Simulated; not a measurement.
# Pb2Bi2Cl2O3, PBE: a self-consistent calculation at fixed positions

Program: an electronic-structure code (development build), plane waves with its own PAW datasets. The cell is a crystal's, with a point defect. It was generated, and needn't be a real material.

## Input

Lengths are in Å, energies in eV and positions fractional. Keys for the starting density, mixing and convergence are left out.

```yaml
crystal:
  lattice:
    - [-5.438889, -0.010364, -0.049308]
    - [-0.010269, -5.446809, -0.100085]
    - [2.773883, 0.116712, 6.08227]
  atoms:
    - { symbol: Pb, position: [0.395236, 0.742409, 0.785511] }
    - { symbol: Pb, position: [0.637709, 0.232443, 0.234293] }
    - { symbol: Bi, position: [0.086992, 0.765666, 0.182153] }
    - { symbol: Bi, position: [0.911104, 0.255703, 0.814968] }
    - { symbol: Cl, position: [0.735181, 0.747575, 0.481216] }
    - { symbol: Cl, position: [0.25914, 0.262477, 0.495274] }
    - { symbol: O, position: [0.752543, 0.999157, 0.004463] }
    - { symbol: O, position: [0.243881, 0.005553, 0.984595] }
    - { symbol: O, position: [0.754737, 0.496388, 0.997883] }
kpoints:
  mp_grid: { grid: [4, 4, 3], shift: [0.5, 0.0, 0.5] }
magnetization:
  spin_polarized: false
scf:
  occupations: { method: fermi_dirac }
hamiltonian:
  pseudopotentials: { kind: paw }
  xc: pbe
total_charge: -2
basis:
  ecutwfc: 420
```

## Result

- Free energy: -52445.3699 eV per cell, -5827.2633 eV per atom (its zero depends on the PAW datasets)
- Energy extrapolated to zero smearing: -52445.3065 eV per cell
- Valence electrons: 92
- k-points at the start of the run: 24
- Spin: not polarised

Electrons near each atom are the smooth valence density's integral over a sphere (radii in Å: Pb 1.40, Bi 1.40, Cl 1.28, O 0.95). The spheres may overlap, only waves up to 11 Å⁻¹ are summed, and the values aren't ionic charges.

| Atom | Electrons |
|---|---|
| Pb 1 | 12.11 |
| Pb 2 | 12.08 |
| Bi 3 | 12.97 |
| Bi 4 | 12.98 |
| Cl 5 | 6.28 |
| Cl 6 | 6.28 |
| O 7 | 5.75 |
| O 8 | 5.71 |
| O 9 | 5.72 |

Long-wave Fourier components of the smooth valence density, as its integral over the cell times exp(-iG·r), in electrons:

| h k l | d, Å | Re | Im |
|---|---|---|---|
| 0 0 1 | 6.054 | 18.7 | -0.52 |
| 0 1 0 | 5.444 | 6.32 | -0.25 |
| 1 0 -1 | 4.994 | 1.97 | 5.94 |
| 1 0 0 | 4.928 | 3.64 | 6.96 |
| 0 1 -1 | 4.124 | 5.49 | 3.54 |
| 0 1 1 | 3.976 | 5.83 | -1.34 |
| 1 1 -1 | 3.714 | -13.4 | -5.31 |
| 1 -1 0 | 3.675 | -13.0 | -2.76 |
| 1 -1 -1 | 3.647 | 12.1 | -5.06 |
| 1 1 0 | 3.632 | 13.5 | -5.55 |
| 1 0 -2 | 3.269 | 3.91 | 4.78 |
| 1 0 1 | 3.213 | 8.45 | 3.11 |
| 0 0 2 | 3.027 | -4.26 | 3.37 |
| 1 1 -2 | 2.843 | -34.4 | -3.24 |

This state isn't known to be the ground state.
